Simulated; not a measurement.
# Cl8Au2Ag2, PBE: a self-consistent calculation at fixed positions

Program: an electronic-structure code (development build), plane waves with its own PAW datasets. The cell is a crystal's, with a point defect. It was generated, and needn't be a real material.

## Input

Lengths are in Å, energies in eV and positions fractional. Keys for the starting density, mixing and convergence are left out.

```yaml
crystal:
  lattice:
    - [-0.005418, 4.12772, 0.053835]
    - [3.08621, -1.995643, 5.427261]
    - [10.168235, 1.978172, -5.421952]
  atoms:
    - { symbol: Cl, position: [0.260933, 0.105984, 0.13694] }
    - { symbol: Cl, position: [0.804088, 0.337362, 0.352084] }
    - { symbol: Au, position: [0.786133, 0.886892, 0.840337] }
    - { symbol: Cl, position: [0.135641, 0.60899, 0.663653] }
    - { symbol: Cl, position: [0.211478, 0.315564, 0.904935] }
    - { symbol: Cl, position: [0.327418, 0.189971, 0.572332] }
    - { symbol: Cl, position: [0.79095, 0.694886, 0.086449] }
    - { symbol: Cl, position: [0.704404, 0.809852, 0.412838] }
    - { symbol: Ag, position: [0.816671, 0.209707, 0.750764] }
    - { symbol: Ag, position: [0.30083, 0.754384, 0.246803] }
    - { symbol: Au, position: [0.015193, 0.006617, 0.008036] }
    - { symbol: Cl, position: [0.47621, 0.453722, 0.500436] }
kpoints:
  mp_grid: { grid: [5, 3, 2], shift: [0.0, 0.0, 0.0] }
magnetization:
  spin_polarized: false
scf:
  occupations: { method: fermi_dirac }
  lower_state_search: "off"
hamiltonian:
  pseudopotentials: { kind: paw }
  xc: pbe
basis:
  ecutwfc: 420
```

## Result

- Free energy: -50111.2204 eV per cell, -4175.9350 eV per atom (its zero depends on the PAW datasets)
- Energy extrapolated to zero smearing: -50111.1866 eV per cell
- Valence electrons: 132
- k-points at the start of the run: 16
- Spin: not polarised

Electrons near each atom are the smooth valence density's integral over a sphere (radii in Å: Cl 1.28, Au 1.40, Ag 1.40). The spheres may overlap, only waves up to 11 Å⁻¹ are summed, and the values aren't ionic charges.

| Atom | Electrons |
|---|---|
| Cl 1 | 6.76 |
| Cl 2 | 6.10 |
| Au 3 | 18.03 |
| Cl 4 | 6.10 |
| Cl 5 | 6.29 |
| Cl 6 | 6.53 |
| Cl 7 | 6.37 |
| Cl 8 | 6.16 |
| Ag 9 | 18.09 |
| Ag 10 | 17.82 |
| Au 11 | 18.80 |
| Cl 12 | 6.52 |

Long-wave Fourier components of the smooth valence density, as its integral over the cell times exp(-iG·r), in electrons:

| h k l | d, Å | Re | Im |
|---|---|---|---|
| 0 0 1 | 11.535 | 18.3 | 9.55 |
| 0 1 0 | 6.263 | 25.6 | 4.49 |
| 0 0 2 | 5.767 | -12.8 | 8.49 |
| 0 1 1 | 5.558 | 52.7 | 13.9 |
| 0 1 -1 | 5.452 | 2.98 | -2.04 |
| 0 1 2 | 4.292 | -0.20 | -0.63 |
| 0 1 -2 | 4.195 | 6.93 | -12.1 |
| 1 0 0 | 3.893 | 17.2 | 7.88 |
| 1 0 1 | 3.884 | -5.07 | 16.5 |
| 1 -1 0 | 3.853 | 11.4 | 15.9 |
| 0 0 3 | 3.845 | -2.53 | -4.24 |
| 1 -1 1 | 3.826 | 6.18 | 11.4 |
| 1 0 -1 | 3.521 | 46.6 | -10.7 |
| 1 -1 -1 | 3.505 | 36.1 | -5.50 |

This state isn't known to be the ground state.
